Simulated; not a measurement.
# Pt2Ho2, PBE +U: a self-consistent calculation at fixed positions

Program: an electronic-structure code (development build), plane waves with its own PAW datasets. The cell is a known structure type with other elements put in, at an estimated volume. It was generated, and needn't be a real material.

## Input

Lengths are in Å, energies in eV and positions fractional. Keys for the starting density, mixing and convergence are left out.

```yaml
crystal:
  lattice:
    - [3.37702001, 3.37702001, 0.0]
    - [0.0, 3.37702001, 3.37702001]
    - [3.37702001, 0.0, 3.37702001]
  atoms:
    - { symbol: Pt, position: [0.25, 0.25, 0.25] }
    - { symbol: Pt, position: [0.75, 0.75, 0.75] }
    - { symbol: Ho, position: [0.0, 0.0, 0.0], spin: 4.0 }
    - { symbol: Ho, position: [0.5, 0.5, 0.5], spin: 4.0 }
kpoints:
  mp_grid: { grid: [5, 5, 5], shift: [0.0, 0.0, 0.0] }
magnetization:
  spin_polarized: true
scf:
  occupations: { method: fermi_dirac }
hamiltonian:
  pseudopotentials: { kind: paw }
  xc: pbe
  hubbard:
    projectors: all-electron-ortho-atomic
    sites: [{ species: Ho, l: f, u_eff: 2.33 }]
basis:
  ecutwfc: 420
```

## Result

- Free energy: -47688.2002 eV per cell, -11922.0501 eV per atom (its zero depends on the PAW datasets)
- Energy extrapolated to zero smearing: -47688.1323 eV per cell
- Valence electrons: 78
- k-points at the start of the run: 63 (the crystal's symmetry wasn't imposed)
- Spin: collinear
- Total spin moment of the cell: about 7.7 μB

Electrons near each atom are the smooth valence density's integral over a sphere (radii in Å: Pt 1.40, Ho 1.40). The spheres may overlap, only waves up to 11 Å⁻¹ are summed, and the values aren't ionic charges. The spin moments are the program's own, from other spheres that don't overlap.

| Atom | Electrons | Spin moment, μB |
|---|---|---|
| Pt 1 | 17.10 | 0.00 |
| Pt 2 | 17.10 | 0.00 |
| Ho 3 | 19.02 | 3.80 |
| Ho 4 | 19.02 | 3.79 |

Long-wave Fourier components of the smooth valence density, as the integral over the cell of the density times exp(-iG·r), in electrons:

| h k l | d, Å | Re | Im |
|---|---|---|---|
| 1 1 0 | 3.377 | 4.95 | 0.00 |
| 0 1 1 | 3.377 | 4.96 | 0.00 |
| 1 0 1 | 3.377 | 4.96 | 0.00 |
| 0 1 -1 | 2.388 | 39.2 | 0.00 |
| 1 0 -1 | 2.388 | 39.2 | 0.00 |
| 2 1 1 | 2.388 | 39.2 | 0.00 |
| 1 1 2 | 2.388 | 39.2 | 0.00 |
| 1 2 1 | 2.388 | 39.2 | 0.00 |
| 1 -1 0 | 2.388 | 39.2 | 0.00 |
| 0 2 0 | 1.950 | 6.08 | 0.00 |
| 0 0 2 | 1.950 | 6.08 | 0.00 |
| 2 0 0 | 1.950 | 6.08 | 0.00 |
| 2 2 2 | 1.950 | 6.08 | 0.00 |
| 2 2 0 | 1.688 | 23.6 | 0.00 |

This state isn't known to be the ground state. An open f shell has many self-consistent states, and a run often ends in a higher one.
